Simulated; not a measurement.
# H5Cs2Be2, a composed functional: a self-consistent calculation at fixed positions

Program: an electronic-structure code (development build), plane waves with its own PAW datasets. The cell is a crystal's, with a point defect. It was generated, and needn't be a real material.

## Input

Lengths are in Å, energies in eV and positions fractional. Keys for the starting density, mixing and convergence are left out.

```yaml
crystal:
  lattice:
    - [5.147848, -0.000235, 0.001373]
    - [-0.000274, 5.97904, 0.008355]
    - [-2.442543, 0.010616, 7.535081]
  atoms:
    - { symbol: H, position: [0.910362, 0.257096, 0.644214] }
    - { symbol: H, position: [0.093285, 0.756279, 0.363951] }
    - { symbol: Cs, position: [0.183492, 0.744763, 0.769646] }
    - { symbol: Cs, position: [0.827054, 0.247174, 0.238466] }
    - { symbol: H, position: [0.694794, 0.451542, 0.827903] }
    - { symbol: H, position: [0.299321, 0.546054, 0.173165] }
    - { symbol: H, position: [0.703001, 0.046157, 0.834242] }
    - { symbol: Be, position: [0.75212, 0.247198, 0.759389] }
    - { symbol: Be, position: [0.25052, 0.750481, 0.237181] }
kpoints:
  mp_grid: { grid: [4, 3, 3], shift: [0.5, 0.0, 0.0] }
magnetization:
  spin_polarized: false
scf:
  occupations: { method: gaussian, width: 0.0282 }
  lower_state_search: "off"
hamiltonian:
  pseudopotentials: { kind: paw }
  xc: { exchange: r2scan, correlation: pbesol }
total_charge: -1
basis:
  ecutwfc: 500
```

## Result

- Free energy: -11658.0366 eV per cell, -1295.3374 eV per atom (its zero depends on the PAW datasets)
- Energy extrapolated to zero smearing: -11658.0365 eV per cell
- Valence electrons: 28
- k-points at the start of the run: 18
- Spin: not polarised

Electrons near each atom are the smooth valence density's integral over a sphere (radii in Å: H 0.66, Cs 1.40, Be 1.31). The spheres may overlap, only waves up to 11 Å⁻¹ are summed, and the values aren't ionic charges.

| Atom | Electrons |
|---|---|
| H 1 | 0.71 |
| H 2 | 0.68 |
| Cs 3 | 6.72 |
| Cs 4 | 6.72 |
| H 5 | 0.71 |
| H 6 | 0.72 |
| H 7 | 0.71 |
| Be 8 | 2.29 |
| Be 9 | 1.89 |

Long-wave Fourier components of the smooth valence density, as its integral over the cell times exp(-iG·r), in electrons:

| h k l | d, Å | Re | Im |
|---|---|---|---|
| 0 0 1 | 7.536 | 1.90 | 0.66 |
| 0 1 0 | 5.979 | -0.80 | -0.29 |
| 1 0 0 | 4.897 | 5.61 | 0.59 |
| 1 0 -1 | 4.845 | -5.30 | 0.57 |
| 0 1 1 | 4.690 | -6.62 | 0.43 |
| 0 1 -1 | 4.678 | 5.92 | -0.24 |
| 1 1 0 | 3.790 | 11.5 | 0.64 |
| 1 -1 0 | 3.787 | -11.3 | 1.16 |
| 0 0 2 | 3.768 | -12.2 | 1.16 |
| 1 -1 -1 | 3.766 | -3.81 | 0.96 |
| 1 1 -1 | 3.762 | 3.03 | 0.30 |
| 1 0 1 | 3.627 | 1.46 | -0.19 |
| 1 0 -2 | 3.564 | -3.15 | -0.35 |
| 0 1 2 | 3.192 | -1.54 | 0.99 |

This state isn't known to be the ground state.
